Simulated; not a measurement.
# OsBaO3, PBE: a self-consistent calculation at fixed positions

Program: an electronic-structure code (development build), plane waves with its own PAW datasets. The cell is a known structure type with other elements put in, then strained and with its atoms displaced. It was generated, and needn't be a real material.

## Input

Lengths are in Å, energies in eV and positions fractional. Keys for the starting density, mixing and convergence are left out.

```yaml
crystal:
  lattice:
    - [4.214905, -0.032739, -0.05298]
    - [-0.032739, 4.084189, -0.174288]
    - [-0.05298, -0.174288, 4.152329]
  atoms:
    - { symbol: Os, position: [0.966647, 0.004454, 0.011899] }
    - { symbol: Ba, position: [0.470597, 0.493004, 0.455801] }
    - { symbol: O, position: [0.517218, 0.999179, 0.030425] }
    - { symbol: O, position: [0.989468, 0.423383, 0.001375] }
    - { symbol: O, position: [0.998189, 0.056653, 0.495915] }
kpoints:
  mp_grid: { grid: [4, 5, 4], shift: [0.5, 0.0, 0.5] }
magnetization:
  spin_polarized: false
scf:
  occupations: { method: fermi_dirac }
  lower_state_search: "off"
hamiltonian:
  pseudopotentials: { kind: paw }
  xc: pbe
basis:
  ecutwfc: 420
```

## Result

- Free energy: -19035.7148 eV per cell, -3807.1430 eV per atom (its zero depends on the PAW datasets)
- Energy extrapolated to zero smearing: -19035.6506 eV per cell
- Valence electrons: 44
- k-points at the start of the run: 40
- Spin: not polarised

Electrons near each atom are the smooth valence density's integral over a sphere (radii in Å: Os 1.40, Ba 1.40, O 0.95). The spheres may overlap, only waves up to 11 Å⁻¹ are summed, and the values aren't ionic charges.

| Atom | Electrons |
|---|---|
| Os 1 | 15.55 |
| Ba 2 | 7.42 |
| O 3 | 5.71 |
| O 4 | 5.84 |
| O 5 | 5.67 |

Long-wave Fourier components of the smooth valence density, as the integral over the cell of the density times exp(-iG·r), in electrons:

| h k l | d, Å | Re | Im |
|---|---|---|---|
| 1 0 0 | 4.213 | 11.1 | 2.35 |
| 0 0 1 | 4.140 | 11.2 | -3.52 |
| 0 1 0 | 4.073 | 11.5 | -4.70 |
| 0 1 -1 | 3.035 | 8.76 | 0.08 |
| 1 0 -1 | 2.993 | 7.43 | 2.21 |
| 1 -1 0 | 2.954 | 7.51 | 6.44 |
| 1 0 1 | 2.915 | 7.23 | 4.03 |
| 1 1 0 | 2.903 | 7.67 | -1.02 |
| 0 1 1 | 2.788 | 7.37 | -1.25 |
| 1 1 -1 | 2.470 | -5.90 | 0.99 |
| 1 -1 1 | 2.455 | -5.62 | 1.57 |
| 1 -1 -1 | 2.357 | -6.02 | 2.31 |
| 1 1 1 | 2.294 | -4.95 | 0.18 |
| 2 0 0 | 2.107 | 15.8 | 2.51 |

This state isn't known to be the ground state.
